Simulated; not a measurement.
# Ta2K4S8Ag2, r2SCAN: a self-consistent calculation at fixed positions

Program: an electronic-structure code (development build), plane waves with its own PAW datasets. The cell is a slab in vacuum. It was generated, and needn't be a real material.

## Input

Lengths are in Å, energies in eV and positions fractional. Keys for the starting density, mixing and convergence are left out.

```yaml
crystal:
  lattice:
    - [7.370485, 0.0, 0.0]
    - [1.173901, -11.840746, 0.0]
    - [0.0, 0.0, 13.744439]
  atoms:
    - { symbol: Ta, position: [0.634331, 0.694548, 0.141653] }
    - { symbol: Ta, position: [0.039255, 0.185628, 0.248259] }
    - { symbol: K, position: [0.576315, 0.058142, 0.220907] }
    - { symbol: K, position: [0.690803, 0.369717, 0.07573] }
    - { symbol: K, position: [0.130853, 0.836161, 0.166518] }
    - { symbol: K, position: [0.999292, 0.524651, 0.304524] }
    - { symbol: S, position: [0.946078, 0.097944, 0.107113] }
    - { symbol: S, position: [0.159822, 0.043918, 0.339363] }
    - { symbol: S, position: [0.256987, 0.305095, 0.20922] }
    - { symbol: S, position: [0.800925, 0.284195, 0.302786] }
    - { symbol: S, position: [0.713407, 0.784716, 0.306147] }
    - { symbol: S, position: [0.515859, 0.855438, 0.05451] }
    - { symbol: S, position: [0.41328, 0.591689, 0.161562] }
    - { symbol: S, position: [0.896216, 0.612723, 0.098009] }
    - { symbol: Ag, position: [0.46358, 0.67249, 0.344243] }
    - { symbol: Ag, position: [0.220863, 0.247192, 0.044767] }
kpoints:
  mp_grid: { grid: [3, 2, 1], shift: [0.0, 0.5, 0.0] }
magnetization:
  spin_polarized: false
scf:
  occupations: { method: cold, width: 0.0674 }
  lower_state_search: "off"
hamiltonian:
  pseudopotentials: { kind: paw }
  xc: r2scan
basis:
  ecutwfc: 500
```

## Result

- Free energy: -48525.9687 eV per cell, -3032.8730 eV per atom (its zero depends on the PAW datasets)
- Energy extrapolated to zero smearing: -48525.9687 eV per cell
- Valence electrons: 148
- k-points at the start of the run: 3
- Spin: not polarised

Electrons near each atom are the smooth valence density's integral over a sphere (radii in Å: Ta 1.40, K 1.40, S 1.32, Ag 1.40). The spheres may overlap, only waves up to 11 Å⁻¹ are summed, and the values aren't ionic charges.

| Atom | Electrons |
|---|---|
| Ta 1 | 11.52 |
| Ta 2 | 11.62 |
| K 3 | 7.80 |
| K 4 | 7.79 |
| K 5 | 7.80 |
| K 6 | 7.80 |
| S 7 | 5.34 |
| S 8 | 5.41 |
| S 9 | 5.44 |
| S 10 | 5.52 |
| S 11 | 5.25 |
| S 12 | 5.30 |
| S 13 | 5.52 |
| S 14 | 5.51 |
| Ag 15 | 17.93 |
| Ag 16 | 17.91 |

Long-wave Fourier components of the smooth valence density, as the integral over the cell of the density times exp(-iG·r), in electrons:

| h k l | d, Å | Re | Im |
|---|---|---|---|
| 0 0 1 | 13.744 | 38.4 | -106 |
| 0 1 0 | 11.841 | -6.41 | -1.25 |
| 0 1 1 | 8.971 | 6.26 | -11.9 |
| 0 1 -1 | 8.971 | -3.98 | -20.1 |
| 1 0 0 | 7.335 | -4.49 | -6.86 |
| 0 0 2 | 6.872 | -28.2 | -24.6 |
| 1 1 0 | 6.530 | -9.77 | -42.1 |
| 1 0 1 | 6.471 | 1.85 | -2.40 |
| 1 0 -1 | 6.471 | 3.50 | -6.14 |
| 1 -1 0 | 5.977 | 26.8 | 26.2 |
| 0 1 2 | 5.944 | -12.3 | -13.1 |
| 0 1 -2 | 5.944 | 7.90 | -6.23 |
| 0 2 0 | 5.920 | -38.4 | -26.7 |
| 1 1 1 | 5.898 | -45.8 | -2.82 |

This state isn't known to be the ground state.
